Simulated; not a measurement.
# Mg2K4H8, a composed functional: a self-consistent calculation at fixed positions

Program: an electronic-structure code (development build), plane waves with its own PAW datasets. The cell is disordered. It was generated, and needn't be a real material.

## Input

Lengths are in Å, energies in eV and positions fractional. Keys for the starting density, mixing and convergence are left out.

```yaml
crystal:
  lattice:
    - [6.158375, -0.492461, 0.409241]
    - [-0.677035, 6.886573, -0.329015]
    - [-0.46852, 0.165615, 5.891347]
  atoms:
    - { symbol: Mg, position: [0.816036, 0.319795, 0.966063] }
    - { symbol: Mg, position: [0.080876, 0.671068, 0.844501] }
    - { symbol: K, position: [0.681913, 0.609798, 0.486327] }
    - { symbol: K, position: [0.044781, 0.059432, 0.326915] }
    - { symbol: K, position: [0.307816, 0.285849, 0.832566] }
    - { symbol: K, position: [0.561045, 0.873407, 0.992457] }
    - { symbol: H, position: [0.660429, 0.971828, 0.478811] }
    - { symbol: H, position: [0.878932, 0.068752, 0.79186] }
    - { symbol: H, position: [0.654076, 0.26345, 0.273816] }
    - { symbol: H, position: [0.599396, 0.521087, 0.043828] }
    - { symbol: H, position: [0.784409, 0.200138, 0.603901] }
    - { symbol: H, position: [0.306361, 0.649053, 0.299836] }
    - { symbol: H, position: [0.115033, 0.46761, 0.113362] }
    - { symbol: H, position: [0.99962, 0.930935, 0.720747] }
kpoints:
  mp_grid: { grid: [3, 3, 3], shift: [0.5, 0.0, 0.0] }
magnetization:
  spin_polarized: false
scf:
  occupations: { method: fermi_dirac, width: 0.0378 }
  lower_state_search: "off"
hamiltonian:
  pseudopotentials: { kind: paw }
  xc:
    exchange: { pbe: { weight: 1.0, kappa: 1.237, mu: 0.2041 } }
    correlation: pbesol
basis:
  ecutwfc: 420
```

## Result

- Free energy: -10132.3966 eV per cell, -723.7426 eV per atom (its zero depends on the PAW datasets)
- Energy extrapolated to zero smearing: -10132.3963 eV per cell
- Valence electrons: 64
- k-points at the start of the run: 14
- Spin: not polarised

Electrons near each atom are the smooth valence density's integral over a sphere (radii in Å: Mg 1.40, K 1.40, H 0.66). The spheres may overlap, only waves up to 11 Å⁻¹ are summed, and the values aren't ionic charges.

| Atom | Electrons |
|---|---|
| Mg 1 | 8.96 |
| Mg 2 | 8.86 |
| K 3 | 7.87 |
| K 4 | 7.85 |
| K 5 | 7.88 |
| K 6 | 7.89 |
| H 7 | 0.59 |
| H 8 | 0.58 |
| H 9 | 0.59 |
| H 10 | 0.61 |
| H 11 | 0.53 |
| H 12 | 0.56 |
| H 13 | 0.59 |
| H 14 | 0.59 |

Long-wave Fourier components of the smooth valence density, as its integral over the cell times exp(-iG·r), in electrons:

| h k l | d, Å | Re | Im |
|---|---|---|---|
| 0 1 0 | 6.814 | -2.99 | -1.05 |
| 1 0 0 | 6.090 | 6.08 | 6.75 |
| 0 0 1 | 5.911 | 13.3 | 8.12 |
| 1 -1 0 | 5.010 | 0.44 | 0.88 |
| 0 1 -1 | 4.498 | -1.48 | 2.21 |
| 0 1 1 | 4.433 | -2.78 | -11.7 |
| 1 0 -1 | 4.279 | -4.20 | -3.17 |
| 1 0 1 | 4.205 | 4.58 | -0.09 |
| 1 1 0 | 4.183 | 1.20 | -5.28 |
| 1 -1 -1 | 3.829 | -21.5 | 9.95 |
| 1 -1 1 | 3.815 | -13.0 | -1.68 |
| 1 1 -1 | 3.449 | 7.39 | 10.2 |
| 0 2 0 | 3.407 | -7.09 | -2.26 |
| 1 1 1 | 3.381 | -14.2 | -2.48 |

This state isn't known to be the ground state.
